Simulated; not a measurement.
# Ca2In4P4, r2SCAN: a self-consistent calculation at fixed positions

Program: an electronic-structure code (development build), plane waves with its own PAW datasets. The cell is strained, with displaced atoms. It was generated, and needn't be a real material.

## Input

Lengths are in Å, energies in eV and positions fractional. Keys for the starting density, mixing and convergence are left out.

```yaml
crystal:
  lattice:
    - [1.86063, 3.40396, 0.082357]
    - [-2.10624, 3.545763, 0.110996]
    - [-0.123953, 0.483167, 18.295229]
  atoms:
    - { symbol: Ca, position: [0.042067, 0.975738, 0.487924] }
    - { symbol: Ca, position: [0.00522, 0.995207, 0.004085] }
    - { symbol: In, position: [0.648287, 0.67968, 0.33281] }
    - { symbol: In, position: [0.295556, 0.315072, 0.824949] }
    - { symbol: In, position: [0.648848, 0.705908, 0.167002] }
    - { symbol: In, position: [0.289895, 0.376769, 0.664504] }
    - { symbol: P, position: [0.322282, 0.333661, 0.400133] }
    - { symbol: P, position: [0.704306, 0.655367, 0.887049] }
    - { symbol: P, position: [0.326265, 0.325636, 0.104383] }
    - { symbol: P, position: [0.626543, 0.674022, 0.604944] }
kpoints:
  mp_grid: { grid: [5, 5, 1], shift: [0.5, 0.5, 0.0] }
magnetization:
  spin_polarized: false
scf:
  occupations: { method: fermi_dirac }
  lower_state_search: "off"
hamiltonian:
  pseudopotentials: { kind: paw }
  xc: r2scan
basis:
  ecutwfc: 500
```

## Result

- Free energy: -29133.4016 eV per cell, -2913.3402 eV per atom (its zero depends on the PAW datasets)
- Energy extrapolated to zero smearing: -29133.3945 eV per cell
- Valence electrons: 92
- k-points at the start of the run: 13
- Spin: not polarised

Electrons near each atom are the smooth valence density's integral over a sphere (radii in Å: Ca 1.40, In 1.40, P 1.39). The spheres may overlap, only waves up to 11 Å⁻¹ are summed, and the values aren't ionic charges.

| Atom | Electrons |
|---|---|
| Ca 1 | 8.46 |
| Ca 2 | 8.38 |
| In 3 | 11.46 |
| In 4 | 11.58 |
| In 5 | 11.50 |
| In 6 | 11.56 |
| P 7 | 4.66 |
| P 8 | 4.67 |
| P 9 | 4.66 |
| P 10 | 4.64 |

Long-wave Fourier components of the smooth valence density, as the integral over the cell of the density times exp(-iG·r), in electrons:

| h k l | d, Å | Re | Im |
|---|---|---|---|
| 0 0 1 | 18.274 | -0.95 | -0.41 |
| 0 0 2 | 9.137 | -2.55 | 0.07 |
| 0 0 3 | 6.091 | -0.56 | -3.95 |
| 0 0 4 | 4.569 | -15.4 | 0.02 |
| 0 0 5 | 3.655 | 2.84 | -3.29 |
| 0 1 0 | 3.547 | -8.16 | 3.17 |
| 0 1 1 | 3.506 | 22.9 | -5.09 |
| 1 1 0 | 3.465 | -12.7 | -2.33 |
| 0 1 -1 | 3.458 | -18.4 | 2.66 |
| 1 1 1 | 3.438 | -20.3 | -1.78 |
| 1 1 -1 | 3.371 | 16.4 | 2.03 |
| 0 1 2 | 3.349 | 19.9 | 1.90 |
| 1 0 0 | 3.338 | -6.66 | -4.68 |
| 1 1 2 | 3.299 | 23.3 | -0.54 |

This state isn't known to be the ground state.
